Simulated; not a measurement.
# Te4As4Ca2, PBE: a self-consistent calculation at fixed positions

Program: an electronic-structure code (development build), plane waves with its own PAW datasets. The cell is a known structure type with other elements put in, at an estimated volume. It was generated, and needn't be a real material.

## Input

Lengths are in Å, energies in eV and positions fractional. Keys for the starting density, mixing and convergence are left out.

```yaml
crystal:
  lattice:
    - [4.289557, 0.0, 0.0]
    - [-2.144778, 3.714869, 0.0]
    - [0.0, 0.0, 18.330043]
  atoms:
    - { symbol: Te, position: [0.33333, 0.66667, 0.17198] }
    - { symbol: Te, position: [0.66667, 0.33333, 0.67198] }
    - { symbol: Te, position: [0.33333, 0.66667, 0.32802] }
    - { symbol: Te, position: [0.66667, 0.33333, 0.82802] }
    - { symbol: As, position: [0.33333, 0.66667, 0.60362] }
    - { symbol: As, position: [0.66667, 0.33333, 0.10362] }
    - { symbol: As, position: [0.33333, 0.66667, 0.89638] }
    - { symbol: As, position: [0.66667, 0.33333, 0.39638] }
    - { symbol: Ca, position: [0.0, 0.0, 0.0] }
    - { symbol: Ca, position: [0.0, 0.0, 0.5] }
kpoints:
  mp_grid: { grid: [5, 5, 1], shift: [0.0, 0.0, 0.0] }
magnetization:
  spin_polarized: false
scf:
  occupations: { method: fermi_dirac }
  lower_state_search: "off"
hamiltonian:
  pseudopotentials: { kind: paw }
  xc: pbe
basis:
  ecutwfc: 420
```

## Result

- Free energy: -50976.9283 eV per cell, -5097.6928 eV per atom (its zero depends on the PAW datasets)
- Energy extrapolated to zero smearing: -50976.7567 eV per cell
- Valence electrons: 144
- k-points at the start of the run: 5
- Spin: not polarised

Electrons near each atom are the smooth valence density's integral over a sphere (radii in Å: Te 1.40, As 1.40, Ca 1.40). The spheres may overlap, only waves up to 11 Å⁻¹ are summed, and the values aren't ionic charges.

| Atom | Electrons |
|---|---|
| Te 1 | 14.04 |
| Te 2 | 14.04 |
| Te 3 | 14.04 |
| Te 4 | 14.04 |
| As 5 | 13.99 |
| As 6 | 13.99 |
| As 7 | 13.99 |
| As 8 | 13.99 |
| Ca 9 | 8.41 |
| Ca 10 | 8.41 |

Long-wave Fourier components of the smooth valence density, as its integral over the cell times exp(-iG·r), in electrons:

| h k l | d, Å | Re | Im |
|---|---|---|---|
| 0 0 2 | 9.165 | 0.22 | 0.00 |
| 0 0 4 | 4.582 | -46.5 | 0.00 |
| 0 1 0 | 3.715 | -31.6 | 0.00 |
| 1 0 0 | 3.715 | -31.6 | 0.00 |
| 1 -1 0 | 3.715 | -31.6 | 0.00 |
| 0 1 1 | 3.641 | 9.45 | 0.00 |
| 0 1 -1 | 3.641 | -9.45 | 0.00 |
| 1 0 1 | 3.641 | -9.45 | 0.00 |
| 1 0 -1 | 3.641 | 9.45 | 0.00 |
| 1 -1 1 | 3.641 | 9.45 | 0.00 |
| 1 -1 -1 | 3.641 | -9.45 | 0.00 |
| 0 1 2 | 3.443 | 18.1 | 0.00 |
| 0 1 -2 | 3.443 | 18.1 | 0.00 |
| 1 0 2 | 3.443 | 18.1 | 0.00 |

This state isn't known to be the ground state.
